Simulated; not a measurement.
# Ga2LaNi2, PBE: a self-consistent calculation at fixed positions

Program: an electronic-structure code (development build), plane waves with its own PAW datasets. The cell is a known structure type with other elements put in, then strained and with its atoms displaced. It was generated, and needn't be a real material.

## Input

Lengths are in Å, energies in eV and positions fractional. Keys for the starting density, mixing and convergence are left out.

```yaml
crystal:
  lattice:
    - [0.072259, 3.999868, 0.082887]
    - [4.128257, 0.072259, -0.118145]
    - [2.235193, 1.941396, -4.742643]
  atoms:
    - { symbol: Ga, position: [0.407299, 0.395715, 0.236349] }
    - { symbol: Ga, position: [0.62027, 0.643511, 0.751128] }
    - { symbol: La, position: [0.013112, 0.97968, 0.009797] }
    - { symbol: Ni, position: [0.725379, 0.236248, 0.533133] }
    - { symbol: Ni, position: [0.258854, 0.729398, 0.505555] }
kpoints:
  mp_grid: { grid: [5, 5, 4], shift: [0.5, 0.5, 0.0] }
magnetization:
  spin_polarized: false
scf:
  occupations: { method: methfessel_paxton, width: 0.0808 }
  lower_state_search: "off"
hamiltonian:
  pseudopotentials: { kind: paw }
  xc: pbe
basis:
  ecutwfc: 420
```

## Result

- Free energy: -25497.0143 eV per cell, -5099.4029 eV per atom (its zero depends on the PAW datasets)
- Energy extrapolated to zero smearing: -25497.0142 eV per cell
- Valence electrons: 73
- k-points at the start of the run: 51
- Spin: not polarised

Electrons near each atom are the smooth valence density's integral over a sphere (radii in Å: Ga 1.40, La 1.40, Ni 1.38). The spheres may overlap, only waves up to 11 Å⁻¹ are summed, and the values aren't ionic charges.

| Atom | Electrons |
|---|---|
| Ga 1 | 12.54 |
| Ga 2 | 12.75 |
| La 3 | 8.39 |
| Ni 4 | 17.91 |
| Ni 5 | 17.85 |

Long-wave Fourier components of the smooth valence density, as its integral over the cell times exp(-iG·r), in electrons:

| h k l | d, Å | Re | Im |
|---|---|---|---|
| 0 0 1 | 4.716 | -23.5 | 3.47 |
| 0 1 1 | 3.860 | -6.01 | 1.62 |
| 1 0 0 | 3.736 | -13.5 | 0.76 |
| 0 1 0 | 3.698 | -9.45 | 2.42 |
| 1 0 1 | 3.624 | -7.27 | -0.20 |
| 1 1 1 | 2.924 | -5.48 | -4.09 |
| 1 -1 0 | 2.817 | -5.24 | 1.46 |
| 0 1 2 | 2.573 | 8.80 | 0.19 |
| 1 0 -1 | 2.523 | 16.9 | -0.45 |
| 1 1 2 | 2.497 | 26.7 | -2.23 |
| 1 -1 -1 | 2.496 | 29.2 | 1.11 |
| 1 1 0 | 2.473 | 28.7 | 3.53 |
| 0 1 -1 | 2.432 | 11.5 | -1.61 |
| 1 0 2 | 2.421 | 15.6 | -0.93 |

This state isn't known to be the ground state.
